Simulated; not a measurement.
# O8V4, a composed functional: a self-consistent calculation at fixed positions

Program: an electronic-structure code (development build), plane waves with its own PAW datasets. The cell is strained, with displaced atoms. It was generated, and needn't be a real material.

## Input

Lengths are in Å, energies in eV and positions fractional. Keys for the starting density, mixing and convergence are left out.

```yaml
crystal:
  lattice:
    - [4.77240421, 2.96801445, 0.03662272]
    - [4.68691254, -2.83327198, 0.08321192]
    - [-0.03507804, 0.0369891, -4.56224174]
  atoms:
    - { symbol: O, position: [0.10563096, 0.13865658, 0.20727164] }
    - { symbol: O, position: [0.87232319, 0.88650432, 0.78736775] }
    - { symbol: V, position: [0.26513106, 0.73369296, 0.98320579] }
    - { symbol: V, position: [0.7357119, 0.27069472, 0.01991977] }
    - { symbol: V, position: [0.24084837, 0.25456734, 0.49517333] }
    - { symbol: V, position: [0.76595392, 0.77108659, 0.52029898] }
    - { symbol: O, position: [0.38555969, 0.89545865, 0.70727289] }
    - { symbol: O, position: [0.1098487, 0.61294547, 0.2962451] }
    - { symbol: O, position: [0.62576126, 0.12326679, 0.30043552] }
    - { symbol: O, position: [0.89635476, 0.38368329, 0.69571524] }
    - { symbol: O, position: [0.61112084, 0.60670747, 0.18699238] }
    - { symbol: O, position: [0.41286435, 0.3816613, 0.80846875] }
kpoints:
  mp_grid: { grid: [4, 4, 4], shift: [0.5, 0.5, 0.5] }
magnetization:
  spin_polarized: false
scf:
  occupations: { method: fermi_dirac }
  lower_state_search: "off"
hamiltonian:
  pseudopotentials: { kind: paw }
  xc: { exchange: pbe, correlation: lyp }
basis:
  ecutwfc: 420
```

## Result

- Free energy: -16205.7388 eV per cell, -1350.4782 eV per atom (its zero depends on the PAW datasets)
- Energy extrapolated to zero smearing: -16205.5852 eV per cell
- Valence electrons: 100
- k-points at the start of the run: 32
- Spin: not polarised

Electrons near each atom are the smooth valence density's integral over a sphere (radii in Å: O 0.95, V 1.40). The spheres may overlap, only waves up to 11 Å⁻¹ are summed, and the values aren't ionic charges.

| Atom | Electrons |
|---|---|
| O 1 | 5.72 |
| O 2 | 5.85 |
| V 3 | 12.98 |
| V 4 | 13.52 |
| V 5 | 13.15 |
| V 6 | 13.60 |
| O 7 | 5.69 |
| O 8 | 5.70 |
| O 9 | 5.73 |
| O 10 | 5.67 |
| O 11 | 5.73 |
| O 12 | 5.76 |

Long-wave Fourier components of the smooth valence density, as its integral over the cell times exp(-iG·r), in electrons:

| h k l | d, Å | Re | Im |
|---|---|---|---|
| 1 0 0 | 5.009 | -0.45 | 1.28 |
| 0 1 0 | 4.880 | -2.05 | -1.55 |
| 1 1 0 | 4.728 | 0.32 | 1.70 |
| 0 0 1 | 4.561 | 0.16 | 0.85 |
| 1 0 1 | 3.378 | -4.32 | -0.93 |
| 0 1 -1 | 3.374 | 0.33 | -1.06 |
| 1 0 -1 | 3.367 | -4.76 | 1.01 |
| 1 1 -1 | 3.317 | 36.1 | -0.86 |
| 0 1 1 | 3.292 | -7.98 | 1.75 |
| 1 1 1 | 3.249 | 35.4 | -3.84 |
| 1 -1 0 | 2.899 | 0.10 | 1.16 |
| 2 1 0 | 2.804 | -7.83 | 0.26 |
| 1 2 0 | 2.736 | -6.40 | 0.31 |
| 2 0 0 | 2.504 | -22.5 | 0.31 |

This state isn't known to be the ground state.
